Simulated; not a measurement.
# Mg2Fe4O8, r2SCAN: a self-consistent calculation at fixed positions

Program: an electronic-structure code (development build), plane waves with its own PAW datasets. The cell is a slab in vacuum. It was generated, and needn't be a real material.

## Input

Lengths are in Å, energies in eV and positions fractional. Keys for the starting density, mixing and convergence are left out.

```yaml
crystal:
  lattice:
    - [6.019917, 0.0, 0.0]
    - [-3.010541, -5.126489, 0.0]
    - [0.0, 0.0, 18.035637]
  atoms:
    - { symbol: Mg, position: [0.090025, 0.930782, 0.068246] }
    - { symbol: Mg, position: [0.393702, 0.574298, 0.128307] }
    - { symbol: Fe, position: [0.931848, 0.076693, 0.230335] }
    - { symbol: Fe, position: [0.779145, 0.255429, 0.101545] }
    - { symbol: Fe, position: [0.917354, 0.582264, 0.237654] }
    - { symbol: Fe, position: [0.439184, 0.080852, 0.237797] }
    - { symbol: O, position: [0.585475, 0.42958, 0.166927] }
    - { symbol: O, position: [0.083671, 0.908914, 0.164444] }
    - { symbol: O, position: [0.586908, 0.912727, 0.170857] }
    - { symbol: O, position: [0.404315, 0.071988, 0.032205] }
    - { symbol: O, position: [0.413366, 0.585046, 0.028604] }
    - { symbol: O, position: [0.901108, 0.070974, 0.031029] }
    - { symbol: O, position: [0.078529, 0.426916, 0.160512] }
    - { symbol: O, position: [0.932579, 0.573328, 0.036182] }
kpoints:
  mp_grid: { grid: [4, 4, 1], shift: [0.0, 0.5, 0.0] }
magnetization:
  spin_polarized: false
scf:
  occupations: { method: fermi_dirac }
  lower_state_search: "off"
hamiltonian:
  pseudopotentials: { kind: paw }
  xc: r2scan
basis:
  ecutwfc: 500
```

## Result

- Free energy: -26321.0436 eV per cell, -1880.0745 eV per atom (its zero depends on the PAW datasets)
- Energy extrapolated to zero smearing: -26320.6822 eV per cell
- Valence electrons: 132
- k-points at the start of the run: 8
- Spin: not polarised

Electrons near each atom are the smooth valence density's integral over a sphere (radii in Å: Mg 1.40, Fe 1.40, O 0.95). The spheres may overlap, only waves up to 11 Å⁻¹ are summed, and the values aren't ionic charges.

| Atom | Electrons |
|---|---|
| Mg 1 | 11.05 |
| Mg 2 | 10.88 |
| Fe 3 | 15.25 |
| Fe 4 | 15.66 |
| Fe 5 | 15.16 |
| Fe 6 | 15.15 |
| O 7 | 5.57 |
| O 8 | 5.64 |
| O 9 | 5.62 |
| O 10 | 5.41 |
| O 11 | 5.31 |
| O 12 | 5.42 |
| O 13 | 5.71 |
| O 14 | 5.40 |

Long-wave Fourier components of the smooth valence density, as the integral over the cell of the density times exp(-iG·r), in electrons:

| h k l | d, Å | Re | Im |
|---|---|---|---|
| 0 0 1 | 18.036 | 68.4 | -92.9 |
| 0 0 2 | 9.018 | -24.4 | -68.9 |
| 0 0 3 | 6.012 | -24.9 | 0.68 |
| 1 -1 0 | 5.191 | -14.0 | -8.66 |
| 1 0 0 | 5.191 | 15.3 | 11.3 |
| 0 1 0 | 5.127 | 11.7 | -11.3 |
| 1 -1 1 | 4.989 | -13.6 | 12.1 |
| 1 -1 -1 | 4.989 | 2.74 | -10.7 |
| 1 0 1 | 4.989 | 16.2 | -8.20 |
| 1 0 -1 | 4.989 | -4.35 | 14.9 |
| 0 1 1 | 4.931 | -6.54 | -14.3 |
| 0 1 -1 | 4.931 | 11.8 | 4.30 |
| 0 0 4 | 4.509 | 20.6 | 2.97 |
| 1 -1 2 | 4.499 | 8.26 | 14.8 |

This state isn't known to be the ground state. Spin polarisation was switched off, and a magnetic state may lie much lower.
